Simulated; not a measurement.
# Ir3Mo, r2SCAN +U: a self-consistent calculation at fixed positions

Program: an electronic-structure code (development build), plane waves with its own PAW datasets. The cell is a known structure type with other elements put in, at an estimated volume. It was generated, and needn't be a real material.

## Input

Lengths are in Å, energies in eV and positions fractional. Keys for the starting density, mixing and convergence are left out.

```yaml
crystal:
  lattice:
    - [3.900973, 0.0, 0.0]
    - [0.0, 3.900973, 0.0]
    - [0.0, 0.0, 3.900973]
  atoms:
    - { symbol: Ir, position: [0.0, 0.5, 0.5] }
    - { symbol: Ir, position: [0.5, 0.0, 0.5] }
    - { symbol: Ir, position: [0.5, 0.5, 0.0] }
    - { symbol: Mo, position: [0.0, 0.0, 0.0] }
kpoints:
  mp_grid: { grid: [5, 5, 5], shift: [0.0, 0.0, 0.0] }
magnetization:
  spin_polarized: false
scf:
  occupations: { method: fermi_dirac }
  lower_state_search: "off"
hamiltonian:
  pseudopotentials: { kind: paw }
  xc: r2scan
  hubbard:
    projectors: all-electron-ortho-atomic
    sites:
      - { species: Ir, l: d, u_eff: 2.45 }
      - { species: Mo, l: d, u_eff: 1.41 }
basis:
  ecutwfc: 500
```

## Result

- Free energy: -40807.1759 eV per cell, -10201.7940 eV per atom (its zero depends on the PAW datasets)
- Energy extrapolated to zero smearing: -40807.1249 eV per cell
- Valence electrons: 65
- k-points at the start of the run: 10
- Spin: not polarised

Electrons near each atom are the smooth valence density's integral over a sphere (radii in Å: Ir 1.40, Mo 1.40). The spheres may overlap, only waves up to 11 Å⁻¹ are summed, and the values aren't ionic charges.

| Atom | Electrons |
|---|---|
| Ir 1 | 16.21 |
| Ir 2 | 16.21 |
| Ir 3 | 16.21 |
| Mo 4 | 12.66 |

Eigenvalues of the Hubbard occupation matrices (for one spin):

- Ir 1 5d: 0.73 0.73 0.81 0.82 0.88
- Ir 2 5d: 0.73 0.73 0.81 0.82 0.88
- Ir 3 5d: 0.73 0.73 0.81 0.82 0.88
- Mo 4 4d: 0.42 0.42 0.56 0.56 0.56

Long-wave Fourier components of the smooth valence density, as its integral over the cell times exp(-iG·r), in electrons:

| h k l | d, Å | Re | Im |
|---|---|---|---|
| 0 0 1 | 3.901 | -2.71 | 0.00 |
| 0 1 0 | 3.901 | -2.71 | 0.00 |
| 1 0 0 | 3.901 | -2.71 | 0.00 |
| 0 1 1 | 2.758 | -2.20 | 0.00 |
| 0 1 -1 | 2.758 | -2.20 | 0.00 |
| 1 0 1 | 2.758 | -2.20 | 0.00 |
| 1 0 -1 | 2.758 | -2.20 | 0.00 |
| 1 1 0 | 2.758 | -2.20 | 0.00 |
| 1 -1 0 | 2.758 | -2.20 | 0.00 |
| 1 1 1 | 2.252 | 26.0 | 0.00 |
| 1 1 -1 | 2.252 | 26.0 | 0.00 |
| 1 -1 1 | 2.252 | 26.0 | 0.00 |
| 1 -1 -1 | 2.252 | 26.0 | 0.00 |
| 0 0 2 | 1.950 | 20.3 | 0.00 |

This state isn't known to be the ground state.
